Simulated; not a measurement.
# Cs4P6Ge, PBE: a self-consistent calculation at fixed positions

Program: an electronic-structure code (development build), plane waves with its own PAW datasets. The cell is a crystal's, with a point defect. It was generated, and needn't be a real material.

## Input

Lengths are in Å, energies in eV and positions fractional. Keys for the starting density, mixing and convergence are left out.

```yaml
crystal:
  lattice:
    - [-5.116085, -0.016441, 4.848543]
    - [5.102062, 0.003984, 4.833727]
    - [0.008349, 7.669208, 4.831237]
  atoms:
    - { symbol: Cs, position: [0.75391, 0.255306, 0.493375] }
    - { symbol: Cs, position: [0.249886, 0.750725, 0.5003] }
    - { symbol: P, position: [0.122692, 0.123276, 0.139232] }
    - { symbol: P, position: [0.272014, 0.270872, 0.854756] }
    - { symbol: P, position: [0.862692, 0.877784, 0.858822] }
    - { symbol: P, position: [0.729003, 0.738586, 0.139676] }
    - { symbol: P, position: [0.858778, 0.857627, 0.284066] }
    - { symbol: P, position: [0.147125, 0.135582, 0.720393] }
    - { symbol: Cs, position: [0.711309, 0.288535, 0.999208] }
    - { symbol: Cs, position: [0.284923, 0.709293, 0.002408] }
    - { symbol: Ge, position: [0.758416, 0.769643, 0.52285] }
kpoints:
  mp_grid: { grid: [3, 3, 3], shift: [0.0, 0.0, 0.5] }
magnetization:
  spin_polarized: true
scf:
  occupations: { method: fermi_dirac }
hamiltonian:
  pseudopotentials: { kind: paw }
  xc: pbe
total_charge: 1
basis:
  ecutwfc: 420
```

## Result

- Free energy: -31519.1468 eV per cell, -2865.3770 eV per atom (its zero depends on the PAW datasets)
- Energy extrapolated to zero smearing: -31519.0659 eV per cell
- Valence electrons: 79
- k-points at the start of the run: 14
- Spin: collinear, with every site's spin moment under 0.01 μB

Electrons near each atom are the smooth valence density's integral over a sphere (radii in Å: Cs 1.40, P 1.39, Ge 1.40). The spheres may overlap, only waves up to 11 Å⁻¹ are summed, and the values aren't ionic charges.

| Atom | Electrons |
|---|---|
| Cs 1 | 6.68 |
| Cs 2 | 6.67 |
| P 3 | 4.62 |
| P 4 | 4.58 |
| P 5 | 4.56 |
| P 6 | 4.62 |
| P 7 | 5.43 |
| P 8 | 4.53 |
| Cs 9 | 6.68 |
| Cs 10 | 6.68 |
| Ge 11 | 13.36 |

Long-wave Fourier components of the smooth valence density, as its integral over the cell times exp(-iG·r), in electrons:

| h k l | d, Å | Re | Im |
|---|---|---|---|
| 0 0 1 | 7.675 | -3.76 | 1.70 |
| 1 0 0 | 6.409 | 7.13 | 12.8 |
| 1 0 1 | 6.387 | 4.14 | -12.7 |
| 0 1 1 | 6.385 | 3.43 | -12.3 |
| 0 1 0 | 6.380 | 8.16 | 12.7 |
| 1 -1 0 | 5.109 | 11.2 | 0.98 |
| 1 1 1 | 4.841 | 7.07 | -3.71 |
| 1 -1 -1 | 4.261 | -4.02 | -2.41 |
| 1 -1 1 | 4.245 | -3.90 | 1.51 |
| 1 0 -1 | 4.148 | -5.84 | -10.9 |
| 0 1 2 | 4.136 | -1.59 | 10.4 |
| 0 1 -1 | 4.133 | -6.11 | -11.3 |
| 1 0 2 | 4.130 | -3.14 | 10.8 |
| 1 1 0 | 4.099 | 1.11 | 1.81 |

This state isn't known to be the ground state.
